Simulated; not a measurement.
# S4GeHgCu2, PBE: a self-consistent calculation at fixed positions

Program: an electronic-structure code (development build), plane waves with its own PAW datasets. The cell is strained, with displaced atoms. It was generated, and needn't be a real material.

## Input

Lengths are in Å, energies in eV and positions fractional. Keys for the starting density, mixing and convergence are left out.

```yaml
crystal:
  lattice:
    - [-0.042784, 5.438894, -0.044531]
    - [5.380098, -0.042784, 0.059373]
    - [2.611623, 2.740831, -5.170067]
  atoms:
    - { symbol: S, position: [0.377487, 0.401901, 0.73987] }
    - { symbol: S, position: [0.62323, 0.12596, 0.258154] }
    - { symbol: S, position: [0.84821, 0.858895, 0.742607] }
    - { symbol: S, position: [0.145537, 0.612199, 0.248391] }
    - { symbol: Ge, position: [0.530753, 0.532539, 0.977203] }
    - { symbol: Hg, position: [0.985569, 0.047705, 0.006818] }
    - { symbol: Cu, position: [0.794009, 0.256432, 0.495268], spin: 1.0 }
    - { symbol: Cu, position: [0.260429, 0.744862, 0.507248], spin: -1.0 }
kpoints:
  mp_grid: { grid: [4, 4, 4], shift: [0.0, 0.5, 0.5] }
magnetization:
  spin_polarized: true
  magnetic_field: 3.49
scf:
  occupations: { method: fermi_dirac, width: 0.0149 }
hamiltonian:
  pseudopotentials: { kind: paw }
  xc: pbe
total_charge: -1
basis:
  ecutwfc: 420
```

## Result

- Free energy: -34956.4673 eV per cell, -4369.5584 eV per atom (its zero depends on the PAW datasets)
- Energy extrapolated to zero smearing: -34956.4663 eV per cell
- Valence electrons: 97
- k-points at the start of the run: 32
- Spin: collinear, with every site's spin moment under 0.01 μB

Electrons near each atom are the smooth valence density's integral over a sphere (radii in Å: S 1.32, Ge 1.40, Hg 1.40, Cu 1.40). The spheres may overlap, only waves up to 11 Å⁻¹ are summed, and the values aren't ionic charges.

| Atom | Electrons |
|---|---|
| S 1 | 5.68 |
| S 2 | 5.81 |
| S 3 | 5.83 |
| S 4 | 5.58 |
| Ge 5 | 13.63 |
| Hg 6 | 19.08 |
| Cu 7 | 18.89 |
| Cu 8 | 18.92 |

Long-wave Fourier components of the smooth valence density, as its integral over the cell times exp(-iG·r), in electrons:

| h k l | d, Å | Re | Im |
|---|---|---|---|
| 0 0 1 | 5.176 | -6.43 | 1.20 |
| 1 0 1 | 4.846 | 1.69 | 1.45 |
| 0 1 0 | 4.816 | 1.80 | -1.86 |
| 1 0 0 | 4.782 | 7.15 | 3.22 |
| 0 1 1 | 4.731 | 2.37 | -5.10 |
| 1 -1 0 | 3.854 | -6.99 | 12.6 |
| 1 1 1 | 3.795 | -6.36 | -1.57 |
| 1 -1 1 | 3.132 | 50.8 | 11.9 |
| 1 1 0 | 3.066 | 49.9 | -0.60 |
| 1 1 2 | 3.054 | 51.0 | -21.0 |
| 1 -1 -1 | 3.052 | 49.8 | -11.4 |
| 1 0 2 | 2.935 | 3.97 | -1.16 |
| 0 1 -1 | 2.934 | 5.71 | 0.55 |
| 1 0 -1 | 2.893 | -0.22 | 5.38 |

This state isn't known to be the ground state.
